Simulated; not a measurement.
# CrF6Mg, PBE +U: a self-consistent calculation at fixed positions

Program: an electronic-structure code (development build), plane waves with its own PAW datasets. The cell is strained, with displaced atoms. It was generated, and needn't be a real material.

## Input

Lengths are in Å, energies in eV and positions fractional. Keys for the starting density, mixing and convergence are left out.

```yaml
crystal:
  lattice:
    - [5.068931, 0.113912, -0.072352]
    - [-2.435814, 4.226414, 0.071453]
    - [-0.128029, -2.820523, 4.199306]
  atoms:
    - { symbol: Cr, position: [0.00175, 0.000595, 0.999911] }
    - { symbol: F, position: [0.236198, 0.894916, 0.760309] }
    - { symbol: F, position: [0.856092, 0.105918, 0.764035] }
    - { symbol: F, position: [0.651485, 0.515734, 0.757594] }
    - { symbol: F, position: [0.751351, 0.10583, 0.238352] }
    - { symbol: F, position: [0.140242, 0.88737, 0.246967] }
    - { symbol: F, position: [0.336436, 0.48155, 0.236346] }
    - { symbol: Mg, position: [0.503721, 0.001286, 0.500879] }
kpoints:
  mp_grid: { grid: [4, 5, 4], shift: [0.5, 0.5, 0.0] }
magnetization:
  spin_polarized: true
scf:
  occupations: { method: fermi_dirac }
hamiltonian:
  pseudopotentials: { kind: paw }
  xc: pbe
  hubbard: { projectors: atomic, sites: [{ species: Cr, l: d, u_eff: 5.42 }] }
total_charge: 2
basis:
  ecutwfc: 420
```

## Result

- Free energy: -10156.7782 eV per cell, -1269.5973 eV per atom (its zero depends on the PAW datasets)
- Energy extrapolated to zero smearing: -10156.7642 eV per cell
- Valence electrons: 64
- k-points at the start of the run: 40
- Spin: collinear
- Total spin moment of the cell: about 0.0 μB

Electrons near each atom are the smooth valence density's integral over a sphere (radii in Å: Cr 1.40, F 0.96, Mg 1.40). The spheres may overlap, only waves up to 11 Å⁻¹ are summed, and the values aren't ionic charges. The spin moments are the program's own, from other spheres that don't overlap.

| Atom | Electrons | Spin moment, μB |
|---|---|---|
| Cr 1 | 15.09 | 0.91 |
| F 2 | 6.57 | -0.21 |
| F 3 | 6.64 | -0.13 |
| F 4 | 6.59 | -0.18 |
| F 5 | 6.56 | -0.23 |
| F 6 | 6.61 | -0.16 |
| F 7 | 6.60 | -0.17 |
| Mg 8 | 10.27 | 0.00 |

Eigenvalues of the Hubbard occupation matrices (spin up; spin down):

- Cr 1 3d: 0.58 0.59 0.66 0.68 0.72; 0.29 0.32 0.34 0.52 0.53

Long-wave Fourier components of the smooth valence density, as its integral over the cell times exp(-iG·r), in electrons:

| h k l | d, Å | Re | Im |
|---|---|---|---|
| 0 0 1 | 4.221 | 5.01 | 0.03 |
| 1 0 0 | 4.175 | 4.22 | -0.06 |
| 1 -1 0 | 4.091 | 3.24 | -0.02 |
| 0 1 -1 | 4.033 | 4.02 | -0.45 |
| 1 0 -1 | 3.669 | 24.7 | -0.04 |
| 0 1 0 | 3.575 | 23.9 | -0.04 |
| 1 -1 1 | 3.488 | 23.9 | 1.17 |
| 1 -1 -1 | 2.586 | 9.01 | -0.29 |
| 1 0 1 | 2.559 | 8.60 | -0.17 |
| 1 1 -1 | 2.536 | 1.90 | -0.59 |
| 2 -1 0 | 2.532 | 1.71 | -0.88 |
| 0 1 -2 | 2.524 | 9.40 | -0.98 |
| 1 -2 1 | 2.438 | 1.77 | 0.23 |
| 1 0 -2 | 2.217 | 0.35 | -0.45 |

This state isn't known to be the ground state.
